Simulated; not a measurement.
# Li8Cd4Cl4, a composed functional: a self-consistent calculation at fixed positions

Program: an electronic-structure code (development build), plane waves with its own PAW datasets. The cell is a known structure type with other elements put in, at an estimated volume. It was generated, and needn't be a real material.

## Input

Lengths are in Å, energies in eV and positions fractional. Keys for the starting density, mixing and convergence are left out.

```yaml
crystal:
  lattice:
    - [6.459472, 0.0, 0.0]
    - [0.0, 7.520657, 0.0]
    - [0.0, -9.0e-06, 6.930706]
  atoms:
    - { symbol: Li, position: [0.37857, 0.35009, 0.04479] }
    - { symbol: Li, position: [0.18766, 0.10327, 0.60473] }
    - { symbol: Li, position: [0.12143, 0.64992, 0.5448] }
    - { symbol: Li, position: [0.31234, 0.89673, 0.10473] }
    - { symbol: Li, position: [0.87857, 0.14992, 0.95521] }
    - { symbol: Li, position: [0.68766, 0.39673, 0.39527] }
    - { symbol: Li, position: [0.62143, 0.85008, 0.45521] }
    - { symbol: Li, position: [0.81234, 0.60327, 0.89527] }
    - { symbol: Cd, position: [0.21346, 0.62605, 0.90368] }
    - { symbol: Cd, position: [0.28654, 0.37395, 0.40368] }
    - { symbol: Cd, position: [0.71346, 0.87395, 0.09632] }
    - { symbol: Cd, position: [0.78654, 0.12605, 0.59632] }
    - { symbol: Cl, position: [0.21708, 0.12225, 0.92598] }
    - { symbol: Cl, position: [0.28292, 0.87775, 0.42598] }
    - { symbol: Cl, position: [0.71708, 0.37775, 0.07402] }
    - { symbol: Cl, position: [0.78292, 0.62225, 0.57403] }
kpoints:
  mp_grid: { grid: [3, 3, 3], shift: [0.5, 0.0, 0.5] }
magnetization:
  spin_polarized: false
scf:
  occupations: { method: fermi_dirac }
  lower_state_search: "off"
hamiltonian:
  pseudopotentials: { kind: paw }
  xc:
    exchange: { pbe: { weight: 1.0, kappa: 0.759, mu: 0.2288 } }
    correlation: pbe
basis:
  ecutwfc: 420
```

## Result

- Free energy: -39014.7302 eV per cell, -2438.4206 eV per atom (its zero depends on the PAW datasets)
- Energy extrapolated to zero smearing: -39014.6106 eV per cell
- Valence electrons: 132
- k-points at the start of the run: 8
- Spin: not polarised

Electrons near each atom are the smooth valence density's integral over a sphere (radii in Å: Li 1.40, Cd 1.40, Cl 1.28). The spheres may overlap, only waves up to 11 Å⁻¹ are summed, and the values aren't ionic charges.

| Atom | Electrons |
|---|---|
| Li 1 | 3.17 |
| Li 2 | 3.09 |
| Li 3 | 3.17 |
| Li 4 | 3.09 |
| Li 5 | 3.17 |
| Li 6 | 3.09 |
| Li 7 | 3.17 |
| Li 8 | 3.09 |
| Cd 9 | 18.75 |
| Cd 10 | 18.75 |
| Cd 11 | 18.75 |
| Cd 12 | 18.75 |
| Cl 13 | 6.33 |
| Cl 14 | 6.33 |
| Cl 15 | 6.33 |
| Cl 16 | 6.33 |

Long-wave Fourier components of the smooth valence density, as its integral over the cell times exp(-iG·r), in electrons:

| h k l | d, Å | Re | Im |
|---|---|---|---|
| 0 1 -1 | 5.097 | 0.00 | 23.7 |
| 0 1 1 | 5.097 | 0.00 | 23.7 |
| 1 1 0 | 4.900 | 0.00 | 28.2 |
| 1 -1 0 | 4.900 | 0.00 | 28.2 |
| 1 0 1 | 4.725 | 0.00 | 14.7 |
| 1 0 -1 | 4.725 | 0.00 | -14.7 |
| 1 1 1 | 4.001 | -4.28 | 17.3 |
| 1 1 -1 | 4.001 | -4.28 | -17.3 |
| 1 -1 1 | 4.001 | -4.28 | -17.3 |
| 1 -1 -1 | 4.001 | -4.28 | 17.3 |
| 0 2 0 | 3.760 | -0.51 | 0.00 |
| 0 0 2 | 3.465 | 39.4 | 0.00 |
| 0 2 1 | 3.305 | 46.3 | 0.00 |
| 0 2 -1 | 3.305 | -46.3 | 0.00 |

This state isn't known to be the ground state.
